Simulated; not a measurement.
# CrTe6Mg, PBE: a self-consistent calculation at fixed positions

Program: an electronic-structure code (development build), plane waves with its own PAW datasets. The cell is a known structure type with other elements put in, at an estimated volume. It was generated, and needn't be a real material.

## Input

Lengths are in Å, energies in eV and positions fractional. Keys for the starting density, mixing and convergence are left out.

```yaml
crystal:
  lattice:
    - [6.978975, 0.0, 0.0]
    - [-3.489487, 6.043976, 0.0]
    - [0.0, -4.029313, 6.005674]
  atoms:
    - { symbol: Cr, position: [0.0, 0.0, 0.0] }
    - { symbol: Te, position: [0.245, 0.9, 0.76] }
    - { symbol: Te, position: [0.86, 0.105, 0.76] }
    - { symbol: Te, position: [0.655, 0.515, 0.76] }
    - { symbol: Te, position: [0.755, 0.1, 0.24] }
    - { symbol: Te, position: [0.14, 0.895, 0.24] }
    - { symbol: Te, position: [0.345, 0.485, 0.24] }
    - { symbol: Mg, position: [0.5, 0.0, 0.5] }
kpoints:
  mp_grid: { grid: [3, 4, 3], shift: [0.0, 0.5, 0.0] }
magnetization:
  spin_polarized: false
scf:
  occupations: { method: fermi_dirac }
  lower_state_search: "off"
hamiltonian:
  pseudopotentials: { kind: paw }
  xc: pbe
basis:
  ecutwfc: 420
```

## Result

- Free energy: -47179.0933 eV per cell, -5897.3867 eV per atom (its zero depends on the PAW datasets)
- Energy extrapolated to zero smearing: -47178.8963 eV per cell
- Valence electrons: 120
- k-points at the start of the run: 18
- Spin: not polarised

Electrons near each atom are the smooth valence density's integral over a sphere (radii in Å: Cr 1.40, Te 1.40, Mg 1.40). The spheres may overlap, only waves up to 11 Å⁻¹ are summed, and the values aren't ionic charges.

| Atom | Electrons |
|---|---|
| Cr 1 | 13.77 |
| Te 2 | 14.04 |
| Te 3 | 14.04 |
| Te 4 | 14.05 |
| Te 5 | 14.04 |
| Te 6 | 14.04 |
| Te 7 | 14.05 |
| Mg 8 | 9.31 |

Long-wave Fourier components of the smooth valence density, as its integral over the cell times exp(-iG·r), in electrons:

| h k l | d, Å | Re | Im |
|---|---|---|---|
| 0 0 1 | 6.006 | 8.73 | 0.00 |
| 0 1 -1 | 5.730 | 6.42 | 0.00 |
| 1 0 0 | 5.730 | 6.41 | 0.00 |
| 1 -1 0 | 5.730 | 6.42 | 0.00 |
| 0 1 0 | 5.019 | 35.9 | 0.00 |
| 1 0 -1 | 5.019 | 35.9 | 0.00 |
| 1 -1 1 | 5.019 | 35.9 | 0.00 |
| 0 1 -2 | 3.612 | 5.39 | 0.00 |
| 1 0 1 | 3.612 | 5.39 | 0.00 |
| 1 -1 -1 | 3.612 | 5.39 | 0.00 |
| 1 1 -1 | 3.490 | -9.87 | 0.00 |
| 1 -2 1 | 3.490 | -9.87 | 0.00 |
| 2 -1 0 | 3.490 | -9.87 | 0.00 |
| 0 1 1 | 3.095 | 1.85 | 0.00 |

This state isn't known to be the ground state.
